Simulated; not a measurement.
# Ba2O6PdSb, a composed functional: a self-consistent calculation at fixed positions

Program: an electronic-structure code (development build), plane waves with its own PAW datasets. The cell is a known structure type with other elements put in, then strained and with its atoms displaced. It was generated, and needn't be a real material.

## Input

Lengths are in Å, energies in eV and positions fractional. Keys for the starting density, mixing and convergence are left out.

```yaml
crystal:
  lattice:
    - [0.221328, 4.241691, 4.206328]
    - [4.219647, 0.116208, 4.311449]
    - [4.328697, 4.455861, 0.007158]
  atoms:
    - { symbol: Ba, position: [0.248486, 0.249198, 0.237266] }
    - { symbol: Ba, position: [0.72927, 0.775963, 0.75143] }
    - { symbol: O, position: [0.765715, 0.234782, 0.219685] }
    - { symbol: O, position: [0.214549, 0.765431, 0.241759] }
    - { symbol: O, position: [0.236624, 0.788642, 0.757922] }
    - { symbol: O, position: [0.761136, 0.220499, 0.782031] }
    - { symbol: O, position: [0.204907, 0.263055, 0.776795] }
    - { symbol: O, position: [0.758443, 0.757552, 0.236077] }
    - { symbol: Pd, position: [0.470081, 0.490139, 0.522029] }
    - { symbol: Sb, position: [0.974639, 0.028141, 0.982593] }
kpoints:
  mp_grid: { grid: [4, 4, 4], shift: [0.0, 0.0, 0.5] }
magnetization:
  spin_polarized: false
scf:
  occupations: { method: cold, width: 0.0503 }
  lower_state_search: "off"
hamiltonian:
  pseudopotentials: { kind: paw }
  xc: { exchange: pbe, correlation: none }
basis:
  ecutwfc: 420
```

## Result

- Free energy: -28407.8949 eV per cell, -2840.7895 eV per atom (its zero depends on the PAW datasets)
- Energy extrapolated to zero smearing: -28407.8954 eV per cell
- Valence electrons: 89
- k-points at the start of the run: 32
- Spin: not polarised

Electrons near each atom are the smooth valence density's integral over a sphere (radii in Å: Ba 1.40, O 0.95, Pd 1.40, Sb 1.40). The spheres may overlap, only waves up to 11 Å⁻¹ are summed, and the values aren't ionic charges.

| Atom | Electrons |
|---|---|
| Ba 1 | 7.35 |
| Ba 2 | 7.35 |
| O 3 | 5.72 |
| O 4 | 5.57 |
| O 5 | 5.69 |
| O 6 | 5.81 |
| O 7 | 5.70 |
| O 8 | 5.61 |
| Pd 9 | 16.91 |
| Sb 10 | 14.35 |

Long-wave Fourier components of the smooth valence density, as its integral over the cell times exp(-iG·r), in electrons:

| h k l | d, Å | Re | Im |
|---|---|---|---|
| 1 1 1 | 5.023 | -0.21 | -0.54 |
| 0 0 1 | 5.008 | 1.51 | 3.24 |
| 0 1 0 | 4.839 | 0.83 | -3.02 |
| 1 0 0 | 4.681 | 0.52 | -0.62 |
| 1 0 1 | 4.280 | 24.4 | 3.85 |
| 1 1 0 | 4.253 | 23.9 | 3.29 |
| 0 1 1 | 4.153 | 24.6 | -2.70 |
| 1 1 2 | 3.105 | 19.1 | 1.38 |
| 0 1 -1 | 3.054 | 18.0 | -3.15 |
| 1 2 1 | 3.014 | 18.4 | 2.95 |
| 2 1 1 | 2.981 | 17.5 | 3.87 |
| 1 0 -1 | 2.931 | 17.4 | 4.98 |
| 1 -1 0 | 2.870 | 16.6 | 5.82 |
| 1 0 2 | 2.642 | -4.43 | 4.21 |

This state isn't known to be the ground state.
